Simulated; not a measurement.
# Ga6Pd10, a composed functional: a self-consistent calculation at fixed positions

Program: an electronic-structure code (development build), plane waves with its own PAW datasets. The cell matches entry 1522866 of the Crystallography Open Database, at 0.970 times its volume per atom.

## Input

Lengths are in Å, energies in eV and positions fractional. Keys for the starting density, mixing and convergence are left out.

```yaml
crystal:
  lattice:
    - [5.36512568, 0.0, 0.0]
    - [0.0, 10.40359242, 0.0]
    - [0.0, 0.0, 3.98919862]
  atoms:
    - { symbol: Ga, position: [0.315, 0.393, 0.5] }
    - { symbol: Ga, position: [0.685, 0.607, 0.5] }
    - { symbol: Ga, position: [0.815, 0.107, 0.5] }
    - { symbol: Ga, position: [0.185, 0.893, 0.5] }
    - { symbol: Pd, position: [0.0, 0.5, 0.0] }
    - { symbol: Pd, position: [0.5, 0.0, 0.0] }
    - { symbol: Ga, position: [0.0, 0.0, 0.0] }
    - { symbol: Ga, position: [0.5, 0.5, 0.0] }
    - { symbol: Pd, position: [0.34, 0.15, 0.5] }
    - { symbol: Pd, position: [0.66, 0.85, 0.5] }
    - { symbol: Pd, position: [0.84, 0.35, 0.5] }
    - { symbol: Pd, position: [0.16, 0.65, 0.5] }
    - { symbol: Pd, position: [0.09, 0.232, 0.0] }
    - { symbol: Pd, position: [0.91, 0.768, 0.0] }
    - { symbol: Pd, position: [0.59, 0.268, 0.0] }
    - { symbol: Pd, position: [0.41, 0.732, 0.0] }
kpoints:
  mp_grid: { grid: [4, 2, 5], shift: [0.5, 0.5, 0.5] }
magnetization:
  spin_polarized: false
scf:
  occupations: { method: fermi_dirac }
  lower_state_search: "off"
hamiltonian:
  pseudopotentials: { kind: paw }
  xc:
    exchange: { pbe: { weight: 1.0, kappa: 1.138, mu: 0.1021 } }
    correlation: pbesol
basis:
  ecutwfc: 420
```

## Result

- Free energy: -91308.2046 eV per cell, -5706.7628 eV per atom (its zero depends on the PAW datasets)
- Energy extrapolated to zero smearing: -91308.0690 eV per cell
- Valence electrons: 258
- k-points at the start of the run: 6
- Spin: not polarised

Electrons near each atom are the smooth valence density's integral over a sphere (radii in Å: Ga 1.40, Pd 1.40). The spheres may overlap, only waves up to 11 Å⁻¹ are summed, and the values aren't ionic charges.

| Atom | Electrons |
|---|---|
| Ga 1 | 12.28 |
| Ga 2 | 12.28 |
| Ga 3 | 12.28 |
| Ga 4 | 12.28 |
| Pd 5 | 17.40 |
| Pd 6 | 17.40 |
| Ga 7 | 12.52 |
| Ga 8 | 12.52 |
| Pd 9 | 17.63 |
| Pd 10 | 17.63 |
| Pd 11 | 17.63 |
| Pd 12 | 17.63 |
| Pd 13 | 17.55 |
| Pd 14 | 17.55 |
| Pd 15 | 17.55 |
| Pd 16 | 17.55 |

Long-wave Fourier components of the smooth valence density, as its integral over the cell times exp(-iG·r), in electrons:

| h k l | d, Å | Re | Im |
|---|---|---|---|
| 0 2 0 | 5.202 | -15.8 | 0.00 |
| 1 1 0 | 4.768 | -7.57 | 0.00 |
| 1 -1 0 | 4.768 | -7.57 | 0.00 |
| 0 0 1 | 3.989 | 7.25 | 0.00 |
| 1 2 0 | 3.735 | -13.8 | 0.00 |
| 1 -2 0 | 3.735 | 13.8 | 0.00 |
| 0 2 1 | 3.166 | 2.32 | 0.00 |
| 0 2 -1 | 3.166 | 2.32 | 0.00 |
| 1 1 1 | 3.060 | 2.76 | 0.00 |
| 1 1 -1 | 3.060 | 2.76 | 0.00 |
| 1 -1 1 | 3.060 | 2.76 | 0.00 |
| 1 -1 -1 | 3.060 | 2.76 | 0.00 |
| 1 3 0 | 2.912 | -0.69 | 0.00 |
| 1 -3 0 | 2.912 | -0.69 | 0.00 |

This state isn't known to be the ground state.
